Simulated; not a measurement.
# Pa4, PBE: a self-consistent calculation at fixed positions

Program: an electronic-structure code (development build), plane waves with its own PAW datasets. The cell is a known structure type with other elements put in, then strained and with its atoms displaced. It was generated, and needn't be a real material.

## Input

Lengths are in Å, energies in eV and positions fractional. Keys for the starting density, mixing and convergence are left out.

```yaml
crystal:
  lattice:
    - [1.627458, 2.811144, -0.002038]
    - [-1.62086, 2.807334, -0.003256]
    - [0.003944, -0.009898, 10.495597]
  atoms:
    - { symbol: Pa, position: [0.970214, 0.053683, 0.997824] }
    - { symbol: Pa, position: [0.020459, 0.015113, 0.494817] }
    - { symbol: Pa, position: [0.258258, 0.378343, 0.749629] }
    - { symbol: Pa, position: [0.691223, 0.613557, 0.245117] }
kpoints:
  mp_grid: { grid: [6, 6, 2], shift: [0.5, 0.0, 0.0] }
magnetization:
  spin_polarized: false
scf:
  occupations: { method: fermi_dirac }
  lower_state_search: "off"
hamiltonian:
  pseudopotentials: { kind: paw }
  xc: pbe
basis:
  ecutwfc: 420
```

## Result

- Free energy: -54591.0777 eV per cell, -13647.7694 eV per atom (its zero depends on the PAW datasets)
- Energy extrapolated to zero smearing: -54590.9281 eV per cell
- Valence electrons: 52
- k-points at the start of the run: 36
- Spin: not polarised

Electrons near each atom are the smooth valence density's integral over a sphere (radii in Å: Pa 1.40). The spheres may overlap, only waves up to 11 Å⁻¹ are summed, and the values aren't ionic charges.

| Atom | Electrons |
|---|---|
| Pa 1 | 10.09 |
| Pa 2 | 10.06 |
| Pa 3 | 10.06 |
| Pa 4 | 10.09 |

Long-wave Fourier components of the smooth valence density, as its integral over the cell times exp(-iG·r), in electrons:

| h k l | d, Å | Re | Im |
|---|---|---|---|
| 0 0 1 | 10.496 | 0.34 | -0.22 |
| 0 0 2 | 5.248 | 0.00 | 0.24 |
| 0 0 3 | 3.498 | -0.50 | -0.38 |
| 1 0 0 | 2.815 | 6.51 | -0.02 |
| 0 1 0 | 2.809 | 1.88 | -1.95 |
| 1 1 0 | 2.809 | 4.02 | -2.34 |
| 1 0 -1 | 2.719 | -7.46 | 0.21 |
| 1 0 1 | 2.719 | 7.33 | 2.44 |
| 1 1 -1 | 2.715 | 6.55 | 1.46 |
| 0 1 -1 | 2.715 | -5.42 | -0.90 |
| 0 1 1 | 2.713 | 4.86 | -0.76 |
| 1 1 1 | 2.712 | -6.49 | -1.15 |
| 0 0 4 | 2.624 | 14.1 | 1.11 |
| 1 0 -2 | 2.481 | 7.11 | 0.03 |

This state isn't known to be the ground state.
